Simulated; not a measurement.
# Hg4Ca2C8, a composed functional: a self-consistent calculation at fixed positions

Program: an electronic-structure code (development build), plane waves with its own PAW datasets. The cell is a known structure type with other elements put in, at an estimated volume. It was generated, and needn't be a real material.

## Input

Lengths are in Å, energies in eV and positions fractional. Keys for the starting density, mixing and convergence are left out.

```yaml
crystal:
  lattice:
    - [3.230002, 0.0, 0.0]
    - [1.615001, -5.352742, 0.0]
    - [0.0, 0.0, -10.178077]
  atoms:
    - { symbol: Hg, position: [0.3652, 0.2696, 0.9275] }
    - { symbol: Hg, position: [0.6348, 0.7304, 0.4275] }
    - { symbol: Hg, position: [0.6348, 0.7304, 0.0725] }
    - { symbol: Hg, position: [0.3652, 0.2696, 0.5725] }
    - { symbol: Ca, position: [0.1076, 0.7848, 0.75] }
    - { symbol: Ca, position: [0.8924, 0.2152, 0.25] }
    - { symbol: C, position: [0.287, 0.426, 0.372] }
    - { symbol: C, position: [0.713, 0.574, 0.872] }
    - { symbol: C, position: [0.713, 0.574, 0.628] }
    - { symbol: C, position: [0.287, 0.426, 0.128] }
    - { symbol: C, position: [0.0, 0.0, 0.0] }
    - { symbol: C, position: [0.0, 0.0, 0.5] }
    - { symbol: C, position: [0.461, 0.078, 0.75] }
    - { symbol: C, position: [0.539, 0.922, 0.25] }
kpoints:
  mp_grid: { grid: [6, 4, 2], shift: [0.5, 0.5, 0.0] }
magnetization:
  spin_polarized: false
scf:
  occupations: { method: methfessel_paxton, width: 0.1368 }
  lower_state_search: "off"
hamiltonian:
  pseudopotentials: { kind: paw }
  xc: { exchange: { pbe: 0.27, rpbe: 0.73 }, correlation: lda }
basis:
  ecutwfc: 420
```

## Result

- Free energy: -61374.6717 eV per cell, -4383.9051 eV per atom (its zero depends on the PAW datasets)
- Energy extrapolated to zero smearing: -61374.6734 eV per cell
- Valence electrons: 132
- k-points at the start of the run: 24
- Spin: not polarised

Electrons near each atom are the smooth valence density's integral over a sphere (radii in Å: Hg 1.40, Ca 1.40, C 1.06). The spheres may overlap, only waves up to 11 Å⁻¹ are summed, and the values aren't ionic charges.

| Atom | Electrons |
|---|---|
| Hg 1 | 18.99 |
| Hg 2 | 18.99 |
| Hg 3 | 18.99 |
| Hg 4 | 18.99 |
| Ca 5 | 9.08 |
| Ca 6 | 9.08 |
| C 7 | 3.54 |
| C 8 | 3.54 |
| C 9 | 3.54 |
| C 10 | 3.54 |
| C 11 | 3.55 |
| C 12 | 3.55 |
| C 13 | 3.71 |
| C 14 | 3.71 |

Long-wave Fourier components of the smooth valence density, as its integral over the cell times exp(-iG·r), in electrons:

| h k l | d, Å | Re | Im |
|---|---|---|---|
| 0 1 0 | 5.353 | -4.09 | 0.00 |
| 0 0 2 | 5.089 | 24.3 | 0.00 |
| 0 1 1 | 4.737 | 12.1 | 0.00 |
| 0 1 -1 | 4.737 | -12.1 | 0.00 |
| 0 1 2 | 3.688 | -6.23 | 0.00 |
| 0 1 -2 | 3.688 | -6.23 | 0.00 |
| 1 0 0 | 3.092 | -26.8 | 0.00 |
| 1 1 0 | 3.092 | -26.8 | 0.00 |
| 1 0 1 | 2.959 | 17.9 | 0.00 |
| 1 0 -1 | 2.959 | -17.9 | 0.00 |
| 1 1 1 | 2.959 | -17.9 | 0.00 |
| 1 1 -1 | 2.959 | 17.9 | 0.00 |
| 0 1 3 | 2.866 | 52.5 | 0.00 |
| 0 1 -3 | 2.866 | -52.5 | 0.00 |

This state isn't known to be the ground state.
